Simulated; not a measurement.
# HfCo3B2, a composed functional: a self-consistent calculation at fixed positions

Program: an electronic-structure code (development build), plane waves with its own PAW datasets. The cell is a known structure type with other elements put in, at an estimated volume. It was generated, and needn't be a real material.

## Input

Lengths are in Å, energies in eV and positions fractional. Keys for the starting density, mixing and convergence are left out.

```yaml
crystal:
  lattice:
    - [2.497059, 4.325031, 0.0]
    - [-2.497059, 4.325031, 0.0]
    - [0.0, 0.0, 3.125046]
  atoms:
    - { symbol: Hf, position: [0.0, 0.0, 0.0] }
    - { symbol: Co, position: [0.5, 0.5, 0.5] }
    - { symbol: Co, position: [0.5, 0.0, 0.5] }
    - { symbol: Co, position: [0.0, 0.5, 0.5] }
    - { symbol: B, position: [0.3333, 0.3334, 0.0] }
    - { symbol: B, position: [0.6666, 0.6667, 0.0] }
kpoints:
  mp_grid: { grid: [3, 3, 4], shift: [0, 0, 0] }
magnetization:
  spin_polarized: false
scf:
  occupations: { method: cold, width: 0.015 }
hamiltonian:
  pseudopotentials: { kind: paw }
  xc: { preset: r2scan0, exx: 0.363 }
basis:
  ecutwfc: 500
```

## Result

The hybrid ran on the mesh above. Its free energy and density were then corrected to a 4×4×6 mesh, by adding the change that an r2SCAN run showed between the two meshes.

- Free energy: -31421.3208 eV per cell, -5236.8868 eV per atom (its zero depends on the PAW datasets)
- Valence electrons: 83
- k-points at the start of the run: 12
- Spin: not polarised

Electrons near each atom are the smooth valence density's integral over a sphere (radii in Å: Hf 1.40, Co 1.39, B 1.15). The spheres may overlap, only waves up to 11 Å⁻¹ are summed, and the values aren't ionic charges.

| Atom | Electrons |
|---|---|
| Hf 1 | 23.57 |
| Co 2 | 17.35 |
| Co 3 | 17.34 |
| Co 4 | 17.34 |
| B 5 | 2.80 |
| B 6 | 2.80 |

Long-wave Fourier components of the smooth valence density, as its integral over the cell times exp(-iG·r), in electrons:

| h k l | d, Å | Re | Im |
|---|---|---|---|
| 0 1 0 | 4.325 | 4.17 | 0.00 |
| 1 0 0 | 4.325 | 4.17 | 0.00 |
| 1 1 0 | 4.325 | 4.20 | 0.00 |
| 0 0 1 | 3.125 | -18.3 | 0.00 |
| 0 1 1 | 2.533 | 25.7 | 0.00 |
| 0 1 -1 | 2.533 | 25.7 | 0.00 |
| 1 0 1 | 2.533 | 25.7 | 0.00 |
| 1 0 -1 | 2.533 | 25.7 | 0.00 |
| 1 1 1 | 2.533 | 25.7 | 0.00 |
| 1 1 -1 | 2.533 | 25.7 | 0.00 |
| 1 -1 0 | 2.497 | 5.44 | 0.00 |
| 1 2 0 | 2.497 | 5.43 | 0.00 |
| 2 1 0 | 2.497 | 5.43 | 0.00 |
| 0 2 0 | 2.163 | 43.2 | 0.00 |

This state isn't known to be the ground state.
